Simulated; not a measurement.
# Yb2S4Rb2, r2SCAN +U: a self-consistent calculation at fixed positions

Program: an electronic-structure code (development build), plane waves with its own PAW datasets. The cell is strained, with displaced atoms. It was generated, and needn't be a real material.

## Input

Lengths are in Å, energies in eV and positions fractional. Keys for the starting density, mixing and convergence are left out.

```yaml
crystal:
  lattice:
    - [6.338566, 3.600361, -0.00675]
    - [-2.032112, 3.46051, -0.00308]
    - [2.109374, 1.191362, 7.752271]
  atoms:
    - { symbol: Yb, position: [0.974452, 0.559163, 0.524373], spin: 1.0 }
    - { symbol: Yb, position: [0.495948, 0.019739, 0.514081], spin: -1.0 }
    - { symbol: S, position: [0.266535, 0.49473, 0.698695] }
    - { symbol: S, position: [0.763771, 0.955788, 0.681551] }
    - { symbol: S, position: [0.237278, 0.01617, 0.319629] }
    - { symbol: S, position: [0.699483, 0.471309, 0.3078] }
    - { symbol: Rb, position: [0.976967, 0.013365, 0.008309] }
    - { symbol: Rb, position: [0.538992, 0.501178, 0.963496] }
kpoints:
  mp_grid: { grid: [3, 5, 3], shift: [0.0, 0.0, 0.0] }
magnetization:
  spin_polarized: true
scf:
  occupations: { method: fermi_dirac }
hamiltonian:
  pseudopotentials: { kind: paw }
  xc: r2scan
  hubbard: { projectors: atomic, sites: [{ species: Yb, l: f, u_eff: 3.64 }] }
basis:
  ecutwfc: 500
```

## Result

- Free energy: -37804.1630 eV per cell, -4725.5204 eV per atom (its zero depends on the PAW datasets)
- Energy extrapolated to zero smearing: -37804.1271 eV per cell
- Valence electrons: 90
- k-points at the start of the run: 23
- Spin: collinear
- Total spin moment of the cell: about -0.1 μB

Electrons near each atom are the smooth valence density's integral over a sphere (radii in Å: Yb 1.40, S 1.32, Rb 1.40). The spheres may overlap, only waves up to 11 Å⁻¹ are summed, and the values aren't ionic charges. The spin moments are the program's own, from other spheres that don't overlap.

| Atom | Electrons | Spin moment, μB |
|---|---|---|
| Yb 1 | 21.91 | 0.81 |
| Yb 2 | 21.82 | -0.91 |
| S 3 | 5.37 | -0.01 |
| S 4 | 5.57 | 0.01 |
| S 5 | 5.27 | 0.03 |
| S 6 | 5.36 | -0.01 |
| Rb 7 | 7.47 | 0.00 |
| Rb 8 | 7.49 | 0.00 |

Long-wave Fourier components of the smooth valence density, as the integral over the cell of the density times exp(-iG·r), in electrons:

| h k l | d, Å | Re | Im |
|---|---|---|---|
| 0 0 1 | 7.755 | -37.1 | 6.68 |
| 1 0 0 | 6.959 | -1.46 | 5.49 |
| 1 0 1 | 6.171 | 0.46 | 0.23 |
| 1 0 -1 | 4.550 | 1.55 | -0.80 |
| 0 1 0 | 4.013 | 0.97 | 3.93 |
| 1 0 2 | 3.918 | 2.12 | -1.14 |
| 0 0 2 | 3.877 | 35.0 | -6.70 |
| 2 0 1 | 3.599 | -24.2 | -2.61 |
| 0 1 -1 | 3.566 | 0.90 | -2.06 |
| 0 1 1 | 3.562 | -4.17 | -7.14 |
| 1 -1 0 | 3.496 | -20.1 | -11.8 |
| 2 0 0 | 3.480 | 30.6 | 4.27 |
| 1 1 0 | 3.456 | -23.7 | 4.88 |
| 1 -1 1 | 3.384 | 30.2 | 9.11 |

This state isn't known to be the ground state.
